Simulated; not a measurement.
# SbO5EuBa2, PBEsol: a self-consistent calculation at fixed positions

Program: an electronic-structure code (development build), plane waves with its own PAW datasets. The cell is a crystal's, with a point defect. It was generated, and needn't be a real material.

## Input

Lengths are in Å, energies in eV and positions fractional. Keys for the starting density, mixing and convergence are left out.

```yaml
crystal:
  lattice:
    - [-0.015454, 4.166246, 4.118472]
    - [4.139961, 0.029548, 4.073471]
    - [4.176568, 4.157851, -0.007059]
  atoms:
    - { symbol: Sb, position: [0.982468, 0.002143, 0.99449] }
    - { symbol: O, position: [0.755669, 0.232366, 0.251634] }
    - { symbol: O, position: [0.232484, 0.762136, 0.238801] }
    - { symbol: O, position: [0.240527, 0.772725, 0.765071] }
    - { symbol: O, position: [0.78244, 0.230683, 0.767945] }
    - { symbol: O, position: [0.227907, 0.234093, 0.763084] }
    - { symbol: Eu, position: [0.492174, 0.502401, 0.504287], spin: 7.0 }
    - { symbol: Ba, position: [0.24644, 0.245657, 0.247675] }
    - { symbol: Ba, position: [0.753088, 0.758173, 0.749978] }
kpoints:
  mp_grid: { grid: [4, 4, 4], shift: [0.5, 0.5, 0.5] }
magnetization:
  spin_polarized: true
  magnetic_field: 2.57
scf:
  occupations: { method: fermi_dirac }
hamiltonian:
  pseudopotentials: { kind: paw }
  xc: pbesol
basis:
  ecutwfc: 420
```

## Result

- Free energy: -29609.7502 eV per cell, -3289.9722 eV per atom (its zero depends on the PAW datasets)
- Energy extrapolated to zero smearing: -29609.6695 eV per cell
- Valence electrons: 82
- k-points at the start of the run: 32
- Spin: collinear
- Total spin moment of the cell: about 6.1 μB

Electrons near each atom are the smooth valence density's integral over a sphere (radii in Å: Sb 1.40, O 0.95, Eu 1.40, Ba 1.40). The spheres may overlap, only waves up to 11 Å⁻¹ are summed, and the values aren't ionic charges. The spin moments are the program's own, from other spheres that don't overlap.

| Atom | Electrons | Spin moment, μB |
|---|---|---|
| Sb 1 | 14.35 | -0.01 |
| O 2 | 5.70 | -0.04 |
| O 3 | 5.69 | -0.04 |
| O 4 | 5.76 | -0.04 |
| O 5 | 5.85 | -0.03 |
| O 6 | 5.74 | -0.01 |
| Eu 7 | 15.18 | 6.04 |
| Ba 8 | 7.39 | 0.00 |
| Ba 9 | 7.39 | 0.00 |

Long-wave Fourier components of the smooth valence density, as its integral over the cell times exp(-iG·r), in electrons:

| h k l | d, Å | Re | Im |
|---|---|---|---|
| 1 0 0 | 4.804 | 1.70 | -4.82 |
| 0 0 1 | 4.791 | 0.50 | 6.05 |
| 1 1 1 | 4.780 | 1.37 | -4.09 |
| 0 1 0 | 4.734 | 2.00 | -5.29 |
| 0 1 1 | 4.166 | 17.7 | 0.59 |
| 1 0 1 | 4.147 | 17.7 | 2.31 |
| 1 1 0 | 4.099 | 27.9 | 0.17 |
| 1 1 2 | 2.947 | 11.7 | 3.15 |
| 1 0 -1 | 2.940 | 20.2 | -0.33 |
| 1 -1 0 | 2.931 | 11.7 | 2.29 |
| 2 1 1 | 2.929 | 20.4 | 1.77 |
| 1 2 1 | 2.904 | 20.2 | 0.23 |
| 0 1 -1 | 2.902 | 20.0 | -1.15 |
| 0 1 2 | 2.518 | -1.49 | 5.02 |

This state isn't known to be the ground state.
